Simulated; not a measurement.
# Sn2Er2Pd4, PBE: a self-consistent calculation at fixed positions

Program: an electronic-structure code (development build), plane waves with its own PAW datasets. The cell is strained, with displaced atoms. It was generated, and needn't be a real material.

## Input

Lengths are in Å, energies in eV and positions fractional. Keys for the starting density, mixing and convergence are left out.

```yaml
crystal:
  lattice:
    - [-3.240507, -0.044375, 3.225544]
    - [3.652954, -0.009605, 3.637991]
    - [0.03477, 6.89145, -0.053979]
  atoms:
    - { symbol: Sn, position: [0.940072, 0.030298, 0.505952] }
    - { symbol: Sn, position: [0.570126, 0.464584, 0.969014] }
    - { symbol: Er, position: [0.998641, 0.939531, 0.990922] }
    - { symbol: Er, position: [0.508729, 0.437208, 0.52796] }
    - { symbol: Pd, position: [0.964984, 0.514227, 0.219817] }
    - { symbol: Pd, position: [0.500858, 0.946612, 0.710551] }
    - { symbol: Pd, position: [0.9683, 0.506124, 0.752324] }
    - { symbol: Pd, position: [0.573268, 0.983864, 0.273068] }
kpoints:
  mp_grid: { grid: [4, 4, 3], shift: [0.0, 0.0, 0.0] }
magnetization:
  spin_polarized: false
scf:
  occupations: { method: fermi_dirac }
  lower_state_search: "off"
hamiltonian:
  pseudopotentials: { kind: paw }
  xc: pbe
basis:
  ecutwfc: 420
```

## Result

- Free energy: -64115.1124 eV per cell, -8014.3890 eV per atom (its zero depends on the PAW datasets)
- Energy extrapolated to zero smearing: -64114.5082 eV per cell
- Valence electrons: 144
- k-points at the start of the run: 26
- Spin: not polarised

Electrons near each atom are the smooth valence density's integral over a sphere (radii in Å: Sn 1.40, Er 1.40, Pd 1.40). The spheres may overlap, only waves up to 11 Å⁻¹ are summed, and the values aren't ionic charges.

| Atom | Electrons |
|---|---|
| Sn 1 | 12.53 |
| Sn 2 | 12.45 |
| Er 3 | 20.09 |
| Er 4 | 20.17 |
| Pd 5 | 17.30 |
| Pd 6 | 17.40 |
| Pd 7 | 17.50 |
| Pd 8 | 17.42 |

Long-wave Fourier components of the smooth valence density, as the integral over the cell of the density times exp(-iG·r), in electrons:

| h k l | d, Å | Re | Im |
|---|---|---|---|
| 0 0 1 | 6.891 | -3.04 | 7.44 |
| 0 1 0 | 5.155 | -0.70 | 3.70 |
| 1 0 0 | 4.572 | 1.17 | 22.6 |
| 0 1 -1 | 4.136 | 4.65 | 16.2 |
| 0 1 1 | 4.120 | 2.47 | 6.82 |
| 1 0 -1 | 3.843 | 18.1 | 3.64 |
| 1 0 1 | 3.777 | 28.1 | -4.72 |
| 0 0 2 | 3.445 | -0.55 | -7.72 |
| 1 -1 0 | 3.428 | -4.03 | -9.10 |
| 1 1 0 | 3.413 | -2.42 | 7.56 |
| 1 -1 -1 | 3.083 | -1.96 | -14.5 |
| 1 1 -1 | 3.079 | -5.75 | -7.54 |
| 1 -1 1 | 3.055 | 5.92 | -7.76 |
| 1 1 1 | 3.038 | 9.02 | 2.53 |

This state isn't known to be the ground state. Spin polarisation was switched off, and a magnetic state may lie much lower.
